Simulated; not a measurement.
# YF2, ωPBEh: a self-consistent calculation at fixed positions

Program: an electronic-structure code (development build), plane waves with its own PAW datasets. The cell is a known structure type with other elements put in, then strained and with its atoms displaced. It was generated, and needn't be a real material.

## Input

Lengths are in Å, energies in eV and positions fractional. Keys for the starting density, mixing and convergence are left out.

```yaml
crystal:
  lattice:
    - [0.002962, 2.794429, 2.796605]
    - [2.793757, 0.004781, 2.794786]
    - [2.793693, 2.792546, 0.004845]
  atoms:
    - { symbol: "Y", position: [0.001879, 0.986304, 0.982073] }
    - { symbol: F, position: [0.228631, 0.355113, 0.25505] }
    - { symbol: F, position: [0.757795, 0.722054, 0.724785] }
kpoints:
  mp_grid: { grid: [3, 3, 3], shift: [0, 0, 0] }
magnetization:
  spin_polarized: false
scf:
  occupations: { method: fermi_dirac, width: 0.1147 }
hamiltonian:
  pseudopotentials: { kind: paw }
  xc: wpbeh
basis:
  ecutwfc: 420
```

## Result

The hybrid ran on the mesh above. Its free energy and density were then corrected to a 6×6×6 mesh, by adding the change that a PBE run showed between the two meshes.

- Free energy: -5471.0852 eV per cell, -1823.6951 eV per atom (its zero depends on the PAW datasets)
- Valence electrons: 25
- k-points at the start of the run: 14
- Spin: not polarised

Electrons near each atom are the smooth valence density's integral over a sphere (radii in Å: Y 1.40, F 0.96). The spheres may overlap, only waves up to 11 Å⁻¹ are summed, and the values aren't ionic charges.

| Atom | Electrons |
|---|---|
| Y 1 | 8.88 |
| F 2 | 6.81 |
| F 3 | 6.78 |

Long-wave Fourier components of the smooth valence density, as its integral over the cell times exp(-iG·r), in electrons:

| h k l | d, Å | Re | Im |
|---|---|---|---|
| 1 1 1 | 3.229 | 10.1 | 0.42 |
| 1 0 0 | 3.224 | 6.62 | -0.03 |
| 0 1 0 | 3.222 | 1.08 | 1.64 |
| 0 0 1 | 3.221 | 4.48 | 0.56 |
| 1 1 0 | 2.793 | -4.98 | 2.35 |
| 0 1 1 | 2.792 | -4.29 | 2.60 |
| 1 0 1 | 2.791 | -5.67 | -0.62 |
| 2 1 1 | 1.977 | 10.3 | -0.21 |
| 1 2 1 | 1.976 | 7.56 | -1.26 |
| 1 1 2 | 1.975 | 9.58 | 0.32 |
| 1 0 -1 | 1.974 | 10.5 | -0.50 |
| 1 -1 0 | 1.973 | 9.41 | 1.71 |
| 0 1 -1 | 1.972 | 9.96 | -2.37 |
| 2 2 1 | 1.686 | -2.34 | 1.91 |

This state isn't known to be the ground state.
